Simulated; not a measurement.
# YbS2K, PBE: a self-consistent calculation at fixed positions

Program: an electronic-structure code (development build), plane waves with its own PAW datasets. The cell is a crystal's, with a point defect. It was generated, and needn't be a real material.

## Input

Lengths are in Å, energies in eV and positions fractional. Keys for the starting density, mixing and convergence are left out.

```yaml
crystal:
  lattice:
    - [1.870352, 3.141687, -0.068441]
    - [-2.211715, 3.338773, -0.126257]
    - [0.223485, -2.373433, 7.485029]
  atoms:
    - { symbol: Yb, position: [0.547748, 0.474891, 0.505158] }
    - { symbol: S, position: [0.191562, 0.250443, 0.701133] }
    - { symbol: S, position: [0.753489, 0.749757, 0.303353] }
    - { symbol: K, position: [0.03504, 0.004948, 0.011895] }
kpoints:
  mp_grid: { grid: [6, 5, 3], shift: [0.5, 0.5, 0.0] }
magnetization:
  spin_polarized: false
scf:
  occupations: { method: fermi_dirac, width: 0.0127 }
  lower_state_search: "off"
hamiltonian:
  pseudopotentials: { kind: paw }
  xc: pbe
basis:
  ecutwfc: 420
```

## Result

- Free energy: -17142.7783 eV per cell, -4285.6946 eV per atom (its zero depends on the PAW datasets)
- Energy extrapolated to zero smearing: -17142.7763 eV per cell
- Valence electrons: 45
- k-points at the start of the run: 45
- Spin: not polarised

Electrons near each atom are the smooth valence density's integral over a sphere (radii in Å: Yb 1.40, S 1.32, K 1.40). The spheres may overlap, only waves up to 11 Å⁻¹ are summed, and the values aren't ionic charges.

| Atom | Electrons |
|---|---|
| Yb 1 | 22.13 |
| S 2 | 5.42 |
| S 3 | 5.38 |
| K 4 | 7.86 |

Long-wave Fourier components of the smooth valence density, as its integral over the cell times exp(-iG·r), in electrons:

| h k l | d, Å | Re | Im |
|---|---|---|---|
| 0 0 1 | 7.409 | -17.6 | 0.17 |
| 0 0 2 | 3.704 | 18.2 | -1.91 |
| 0 1 0 | 3.528 | -11.9 | -2.99 |
| 0 1 -1 | 3.484 | 16.7 | 3.53 |
| 1 0 0 | 3.254 | -9.85 | 4.10 |
| 1 1 -1 | 3.217 | -10.8 | 1.08 |
| 1 0 -1 | 3.166 | 15.8 | -6.36 |
| 1 1 0 | 3.051 | 16.0 | -4.58 |
| 0 1 1 | 2.953 | 26.1 | 1.44 |
| 0 1 -2 | 2.876 | -7.74 | -2.89 |
| 1 1 -2 | 2.860 | 25.0 | -0.85 |
| 1 0 1 | 2.822 | 23.6 | -5.84 |
| 1 0 -2 | 2.658 | -8.51 | 3.62 |
| 1 1 1 | 2.542 | -8.60 | 1.51 |

This state isn't known to be the ground state.
